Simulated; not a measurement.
# Nb3Ge6, r2SCAN: a self-consistent calculation at fixed positions

Program: an electronic-structure code (development build), plane waves with its own PAW datasets. The cell matches entry 4124629 of the Crystallography Open Database, at 0.984 times its volume per atom.

## Input

Lengths are in Å, energies in eV and positions fractional. Keys for the starting density, mixing and convergence are left out.

```yaml
crystal:
  lattice:
    - [4.93927303, 0.0, 0.0]
    - [-2.46963651, 4.27753378, 0.0]
    - [0.0, 0.0, 6.74450471]
  atoms:
    - { symbol: Nb, position: [0.5, 0.0, 0.5] }
    - { symbol: Nb, position: [0.5, 0.5, 0.83333] }
    - { symbol: Nb, position: [0.0, 0.5, 0.16667] }
    - { symbol: Ge, position: [0.16667, 0.33334, 0.5] }
    - { symbol: Ge, position: [0.83333, 0.16667, 0.83333] }
    - { symbol: Ge, position: [0.66666, 0.83333, 0.16667] }
    - { symbol: Ge, position: [0.83333, 0.66666, 0.5] }
    - { symbol: Ge, position: [0.16667, 0.83333, 0.83333] }
    - { symbol: Ge, position: [0.33334, 0.16667, 0.16667] }
kpoints:
  mp_grid: { grid: [4, 4, 3], shift: [0.0, 0.0, 0.0] }
magnetization:
  spin_polarized: false
scf:
  occupations: { method: fermi_dirac }
  lower_state_search: "off"
hamiltonian:
  pseudopotentials: { kind: paw }
  xc: r2scan
basis:
  ecutwfc: 500
```

## Result

- Free energy: -39511.2651 eV per cell, -4390.1406 eV per atom (its zero depends on the PAW datasets)
- Energy extrapolated to zero smearing: -39511.2018 eV per cell
- Valence electrons: 123
- k-points at the start of the run: 8
- Spin: not polarised

Electrons near each atom are the smooth valence density's integral over a sphere (radii in Å: Nb 1.40, Ge 1.40). The spheres may overlap, only waves up to 11 Å⁻¹ are summed, and the values aren't ionic charges.

| Atom | Electrons |
|---|---|
| Nb 1 | 11.39 |
| Nb 2 | 11.39 |
| Nb 3 | 11.39 |
| Ge 4 | 13.20 |
| Ge 5 | 13.20 |
| Ge 6 | 13.20 |
| Ge 7 | 13.20 |
| Ge 8 | 13.20 |
| Ge 9 | 13.20 |

Long-wave Fourier components of the smooth valence density, as its integral over the cell times exp(-iG·r), in electrons:

| h k l | d, Å | Re | Im |
|---|---|---|---|
| 0 1 0 | 4.277 | 2.20 | 0.00 |
| 1 0 0 | 4.277 | 2.20 | 0.00 |
| 1 -1 0 | 4.277 | 2.20 | 0.00 |
| 0 1 1 | 3.612 | 4.96 | 0.00 |
| 0 1 -1 | 3.612 | 4.96 | 0.00 |
| 1 0 1 | 3.612 | -2.48 | 4.30 |
| 1 0 -1 | 3.612 | -2.48 | -4.30 |
| 1 -1 1 | 3.612 | -2.48 | -4.30 |
| 1 -1 -1 | 3.612 | -2.48 | 4.30 |
| 0 1 2 | 2.648 | -6.37 | 0.00 |
| 0 1 -2 | 2.648 | -6.37 | 0.00 |
| 1 0 2 | 2.648 | 3.19 | 5.52 |
| 1 0 -2 | 2.648 | 3.19 | -5.52 |
| 1 -1 2 | 2.648 | 3.19 | -5.52 |

This state isn't known to be the ground state.
